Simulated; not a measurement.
# Dy2Tm2As2, a composed functional +U: a self-consistent calculation at fixed positions

Program: an electronic-structure code (development build), plane waves with its own PAW datasets. The cell is a known structure type with other elements put in, at an estimated volume. It was generated, and needn't be a real material.

## Input

Lengths are in Å, energies in eV and positions fractional. Keys for the starting density, mixing and convergence are left out.

```yaml
crystal:
  lattice:
    - [4.596918, 0.0, 0.0]
    - [-2.298459, 3.981049, 0.0]
    - [0.0, 0.0, 7.975107]
  atoms:
    - { symbol: Dy, position: [0.3333, 0.6667, 0.75] }
    - { symbol: Dy, position: [0.6666, 0.3333, 0.25] }
    - { symbol: Tm, position: [0.0, 0.0, 0.0] }
    - { symbol: Tm, position: [0.0, 0.0, 0.5] }
    - { symbol: As, position: [0.3333, 0.6667, 0.25] }
    - { symbol: As, position: [0.6666, 0.3333, 0.75] }
kpoints:
  mp_grid: { grid: [5, 5, 3], shift: [0.0, 0.0, 0.5] }
magnetization:
  spin_polarized: false
scf:
  occupations: { method: fermi_dirac, width: 0.0437 }
hamiltonian:
  pseudopotentials: { kind: paw }
  xc: { exchange: rpw86, correlation: vwn5 }
  hubbard:
    projectors: all-electron-ortho-atomic
    sites: [{ species: As, l: p, u_eff: 3.35 }]
basis:
  ecutwfc: 420
```

## Result

- Free energy: -57460.1465 eV per cell, -9576.6911 eV per atom (its zero depends on the PAW datasets)
- Energy extrapolated to zero smearing: -57459.9669 eV per cell
- Valence electrons: 116
- k-points at the start of the run: 38 (the crystal's symmetry wasn't imposed)
- Spin: not polarised

Electrons near each atom are the smooth valence density's integral over a sphere (radii in Å: Dy 1.40, Tm 1.40, As 1.40). The spheres may overlap, only waves up to 11 Å⁻¹ are summed, and the values aren't ionic charges.

| Atom | Electrons |
|---|---|
| Dy 1 | 18.21 |
| Dy 2 | 18.21 |
| Tm 3 | 20.96 |
| Tm 4 | 20.96 |
| As 5 | 14.42 |
| As 6 | 14.42 |

Eigenvalues of the Hubbard occupation matrices (for one spin):

- As 5 4p: 0.58 0.64 0.64
- As 6 4p: 0.58 0.64 0.64

Long-wave Fourier components of the smooth valence density, as its integral over the cell times exp(-iG·r), in electrons:

| h k l | d, Å | Re | Im |
|---|---|---|---|
| 0 0 2 | 3.988 | -17.8 | 0.00 |
| 0 1 0 | 3.981 | 9.32 | 0.00 |
| 1 0 0 | 3.981 | 9.30 | -0.01 |
| 1 -1 0 | 3.981 | 9.30 | -0.01 |
| 0 1 1 | 3.562 | -4.97 | 0.00 |
| 0 1 -1 | 3.562 | 4.97 | 0.00 |
| 1 0 1 | 3.562 | 4.97 | 0.00 |
| 1 0 -1 | 3.562 | -4.97 | 0.00 |
| 1 -1 1 | 3.562 | -4.97 | 0.00 |
| 1 -1 -1 | 3.562 | 4.97 | 0.00 |
| 0 1 2 | 2.817 | 52.5 | 0.00 |
| 0 1 -2 | 2.817 | 52.5 | 0.00 |
| 1 0 2 | 2.817 | 52.5 | 0.01 |
| 1 0 -2 | 2.817 | 52.5 | 0.01 |

This state isn't known to be the ground state.
